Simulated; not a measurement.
# OCFH, r2SCAN: a self-consistent calculation at fixed positions

Program: an electronic-structure code (development build), plane waves with its own PAW datasets. The system is an isolated atom, molecule or cluster in a periodic box.

## Input

Lengths are in Å, energies in eV and positions fractional. Keys for the starting density, mixing and convergence are left out.

```yaml
crystal:
  lattice:
    - [8.339104, 0.0, 0.0]
    - [0.0, 10.137562, 0.0]
    - [0.0, 0.0, 10.239099]
  atoms:
    - { symbol: O, position: [0.491299579, 0.595859592, 0.400132704] }
    - { symbol: C, position: [0.499195095, 0.501814783, 0.47283334] }
    - { symbol: F, position: [0.508700421, 0.52149833, 0.599867296] }
    - { symbol: H, position: [0.491610543, 0.404140408, 0.432364317] }
kpoints:
  mp_grid: { grid: [1, 1, 1], shift: [0.0, 0.0, 0.0] }
magnetization:
  spin_polarized: false
scf:
  occupations: { method: cold, width: 0.0681 }
  lower_state_search: "off"
hamiltonian:
  pseudopotentials: { kind: paw }
  xc: r2scan
basis:
  ecutwfc: 500
```

## Result

- Free energy: -1644.2764 eV per cell, -411.0691 eV per atom (its zero depends on the PAW datasets)
- Energy extrapolated to zero smearing: -1644.2764 eV per cell
- Valence electrons: 18
- k-points at the start of the run: 1
- Spin: not polarised

Electrons near each atom are the smooth valence density's integral over a sphere (radii in Å: O 0.95, C 1.06, F 0.96, H 0.66). The spheres may overlap, only waves up to 11 Å⁻¹ are summed, and the values aren't ionic charges.

| Atom | Electrons |
|---|---|
| O 1 | 5.96 |
| C 2 | 5.56 |
| F 3 | 6.88 |
| H 4 | 0.89 |

Long-wave Fourier components of the smooth valence density, as its integral over the cell times exp(-iG·r), in electrons:

| h k l | d, Å | Re | Im |
|---|---|---|---|
| 0 0 1 | 10.239 | -14.8 | -0.47 |
| 0 1 0 | 10.138 | -16.1 | 3.96 |
| 1 0 0 | 8.339 | -17.1 | -0.02 |
| 0 1 1 | 7.204 | 14.5 | -3.27 |
| 0 1 -1 | 7.204 | 12.0 | -2.85 |
| 1 0 1 | 6.466 | 13.6 | 0.41 |
| 1 0 -1 | 6.466 | 14.5 | -0.38 |
| 1 1 0 | 6.440 | 15.4 | -3.82 |
| 1 -1 0 | 6.440 | 15.2 | 3.73 |
| 1 1 1 | 5.452 | -13.5 | 3.08 |
| 1 1 -1 | 5.452 | -11.8 | 2.82 |
| 1 -1 1 | 5.452 | -10.9 | -2.51 |
| 1 -1 -1 | 5.452 | -14.1 | -3.26 |
| 0 0 2 | 5.120 | 7.00 | 0.75 |

This state isn't known to be the ground state.
